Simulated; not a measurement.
# Cd6Pr2Pd6, a composed functional: a self-consistent calculation at fixed positions

Program: an electronic-structure code (development build), plane waves with its own PAW datasets. The cell is a known structure type with other elements put in, then strained and with its atoms displaced. It was generated, and needn't be a real material.

## Input

Lengths are in Å, energies in eV and positions fractional. Keys for the starting density, mixing and convergence are left out.

```yaml
crystal:
  lattice:
    - [4.150505, 0.015902, -0.092328]
    - [-2.061481, 3.622447, 0.101339]
    - [-0.452372, 0.312158, 19.880089]
  atoms:
    - { symbol: Cd, position: [0.334372, 0.657361, 0.129795] }
    - { symbol: Cd, position: [0.661842, 0.319419, 0.624134] }
    - { symbol: Cd, position: [0.33871, 0.657561, 0.373677] }
    - { symbol: Cd, position: [0.653194, 0.327545, 0.874126] }
    - { symbol: Pr, position: [0.987076, 0.992356, 0.000129] }
    - { symbol: Pr, position: [0.98909, 0.006645, 0.501301] }
    - { symbol: Pd, position: [0.327829, 0.666227, 0.575697] }
    - { symbol: Pd, position: [0.679002, 0.329352, 0.075727] }
    - { symbol: Pd, position: [0.339461, 0.667435, 0.921532] }
    - { symbol: Pd, position: [0.672504, 0.34345, 0.419831] }
    - { symbol: Cd, position: [0.316878, 0.665902, 0.751616] }
    - { symbol: Cd, position: [0.673688, 0.344221, 0.24903] }
    - { symbol: Pd, position: [0.331687, 0.661842, 0.250981] }
    - { symbol: Pd, position: [0.671176, 0.332638, 0.747769] }
kpoints:
  mp_grid: { grid: [5, 5, 1], shift: [0.0, 0.5, 0.0] }
magnetization:
  spin_polarized: false
scf:
  occupations: { method: fermi_dirac, width: 0.0999 }
  lower_state_search: "off"
hamiltonian:
  pseudopotentials: { kind: paw }
  xc:
    exchange: { pbe: { weight: 1.0, kappa: 1.056, mu: 0.1062 } }
    correlation: lyp
basis:
  ecutwfc: 420
```

## Result

- Free energy: -103847.5057 eV per cell, -7417.6790 eV per atom (its zero depends on the PAW datasets)
- Energy extrapolated to zero smearing: -103847.0488 eV per cell
- Valence electrons: 254
- k-points at the start of the run: 13
- Spin: not polarised

Electrons near each atom are the smooth valence density's integral over a sphere (radii in Å: Cd 1.40, Pr 1.40, Pd 1.40). The spheres may overlap, only waves up to 11 Å⁻¹ are summed, and the values aren't ionic charges.

| Atom | Electrons |
|---|---|
| Cd 1 | 19.00 |
| Cd 2 | 19.02 |
| Cd 3 | 19.05 |
| Cd 4 | 19.00 |
| Pr 5 | 10.54 |
| Pr 6 | 10.54 |
| Pd 7 | 17.50 |
| Pd 8 | 17.45 |
| Pd 9 | 17.48 |
| Pd 10 | 17.48 |
| Cd 11 | 19.08 |
| Cd 12 | 19.09 |
| Pd 13 | 17.78 |
| Pd 14 | 17.71 |

Long-wave Fourier components of the smooth valence density, as its integral over the cell times exp(-iG·r), in electrons:

| h k l | d, Å | Re | Im |
|---|---|---|---|
| 0 0 1 | 19.858 | -0.41 | -0.61 |
| 0 0 2 | 9.929 | -11.8 | 0.58 |
| 0 0 3 | 6.619 | -0.59 | 1.74 |
| 0 0 4 | 4.965 | -7.38 | -0.41 |
| 0 0 5 | 3.972 | 2.24 | 2.84 |
| 0 1 0 | 3.629 | -72.2 | -1.17 |
| 1 0 0 | 3.614 | -68.9 | 0.94 |
| 0 1 1 | 3.590 | 13.7 | 4.15 |
| 1 -1 0 | 3.587 | -70.3 | 2.13 |
| 1 0 -1 | 3.571 | 10.3 | 0.46 |
| 1 -1 -1 | 3.564 | -13.8 | 2.75 |
| 0 1 -1 | 3.550 | -12.4 | -3.76 |
| 1 0 1 | 3.541 | -11.0 | 0.48 |
| 1 -1 1 | 3.497 | 14.1 | -3.19 |

This state isn't known to be the ground state.
